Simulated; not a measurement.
# Gd2, PBE +U: a self-consistent calculation at fixed positions

Program: an electronic-structure code (development build), plane waves with its own PAW datasets. The cell matches entry 1526591 of the Crystallography Open Database, at 1.038 times its volume per atom.

## Input

Lengths are in Å, energies in eV and positions fractional. Keys for the starting density, mixing and convergence are left out.

```yaml
crystal:
  lattice:
    - [3.8921052, 3.95780884, 0.0]
    - [3.8921052, -3.95780884, 0.0]
    - [0.0, 0.0, 11.82462967]
  atoms:
    - { symbol: Gd, position: [0.0, 0.5, 0.5] }
    - { symbol: Gd, position: [0.5, 0.0, 0.5] }
kpoints:
  mp_grid: { grid: [3, 3, 2], shift: [0.0, 0.0, 0.0] }
magnetization:
  spin_polarized: true
scf:
  occupations: { method: fermi_dirac, width: 0.0122 }
hamiltonian:
  pseudopotentials: { kind: paw }
  xc: pbe
  hubbard:
    projectors: all-electron-ortho-atomic
    sites: [{ species: Gd, l: f, u_eff: 3.89 }]
basis:
  ecutwfc: 420
```

## Result

- Free energy: -18660.0552 eV per cell, -9330.0276 eV per atom (its zero depends on the PAW datasets)
- Energy extrapolated to zero smearing: -18660.0533 eV per cell
- Valence electrons: 36
- k-points at the start of the run: 10 (the crystal's symmetry wasn't imposed)
- Spin: collinear
- Total spin moment of the cell: about 18.0 μB

Electrons near each atom are the smooth valence density's integral over a sphere (radii in Å: Gd 1.40). The spheres may overlap, only waves up to 11 Å⁻¹ are summed, and the values aren't ionic charges. The spin moments are the program's own, from other spheres that don't overlap.

| Atom | Electrons | Spin moment, μB |
|---|---|---|
| Gd 1 | 15.55 | 8.13 |
| Gd 2 | 15.55 | 8.13 |

Long-wave Fourier components of the smooth valence density, as its integral over the cell times exp(-iG·r), in electrons:

| h k l | d, Å | Re | Im |
|---|---|---|---|
| 0 0 1 | 11.825 | -34.4 | 0.00 |
| 0 0 2 | 5.912 | 30.3 | 0.00 |
| 1 -1 0 | 3.958 | -24.7 | 0.00 |
| 0 0 3 | 3.942 | -25.5 | 0.00 |
| 1 1 0 | 3.892 | -24.3 | 0.00 |
| 1 -1 1 | 3.753 | 24.0 | 0.00 |
| 1 -1 -1 | 3.753 | 24.0 | 0.00 |
| 1 1 1 | 3.697 | 23.8 | 0.00 |
| 1 1 -1 | 3.697 | 23.8 | 0.00 |
| 1 -1 2 | 3.289 | -22.3 | 0.00 |
| 1 -1 -2 | 3.289 | -22.3 | 0.00 |
| 1 1 2 | 3.251 | -22.1 | 0.00 |
| 1 1 -2 | 3.251 | -22.1 | 0.00 |
| 0 0 4 | 2.956 | 20.9 | 0.00 |

This state isn't known to be the ground state.
